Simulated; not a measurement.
# AgCl3, revPBE: a self-consistent calculation at fixed positions

Program: an electronic-structure code (development build), plane waves with its own PAW datasets. The system is an isolated atom, molecule or cluster in a periodic box.

## Input

Lengths are in Å, energies in eV and positions fractional. Keys for the starting density, mixing and convergence are left out.

```yaml
crystal:
  lattice:
    - [15.141345, 0.0, 0.0]
    - [0.0, 13.125663, 0.0]
    - [0.0, 0.0, 15.48579]
  atoms:
    - { symbol: Ag, position: [0.550111795, 0.450892282, 0.500274983] }
    - { symbol: Cl, position: [0.592034762, 0.549107718, 0.617826384] }
    - { symbol: Cl, position: [0.609132444, 0.519362045, 0.382173616] }
    - { symbol: Cl, position: [0.390867556, 0.4761791, 0.483550146] }
kpoints:
  mp_grid: { grid: [1, 1, 1], shift: [0.0, 0.0, 0.0] }
magnetization:
  spin_polarized: false
scf:
  occupations: { method: fermi_dirac, width: 0.0104 }
  lower_state_search: "off"
hamiltonian:
  pseudopotentials: { kind: paw }
  xc: revpbe
basis:
  ecutwfc: 420
```

## Result

- Free energy: -10842.0926 eV per cell, -2710.5231 eV per atom (its zero depends on the PAW datasets)
- Energy extrapolated to zero smearing: -10842.0787 eV per cell
- Valence electrons: 40
- k-points at the start of the run: 1
- Spin: not polarised

Electrons near each atom are the smooth valence density's integral over a sphere (radii in Å: Ag 1.40, Cl 1.28). The spheres may overlap, only waves up to 11 Å⁻¹ are summed, and the values aren't ionic charges.

| Atom | Electrons |
|---|---|
| Ag 1 | 18.02 |
| Cl 2 | 6.09 |
| Cl 3 | 6.14 |
| Cl 4 | 6.04 |

Long-wave Fourier components of the smooth valence density, as its integral over the cell times exp(-iG·r), in electrons:

| h k l | d, Å | Re | Im |
|---|---|---|---|
| 0 0 1 | 15.486 | -35.4 | -0.68 |
| 1 0 0 | 15.141 | -33.9 | 9.41 |
| 0 1 0 | 13.126 | -37.4 | -3.60 |
| 1 0 1 | 10.826 | 30.2 | -6.95 |
| 1 0 -1 | 10.826 | 30.4 | -7.40 |
| 0 1 1 | 10.013 | 32.2 | 5.09 |
| 0 1 -1 | 10.013 | 34.1 | 3.46 |
| 1 1 0 | 9.918 | 31.1 | -5.17 |
| 1 -1 0 | 9.918 | 32.3 | -12.3 |
| 1 1 1 | 8.352 | -27.5 | 1.87 |
| 1 1 -1 | 8.352 | -29.0 | 3.23 |
| 1 -1 1 | 8.352 | -29.3 | 10.7 |
| 1 -1 -1 | 8.352 | -27.7 | 10.8 |
| 0 0 2 | 7.743 | 24.8 | 1.25 |

This state isn't known to be the ground state.
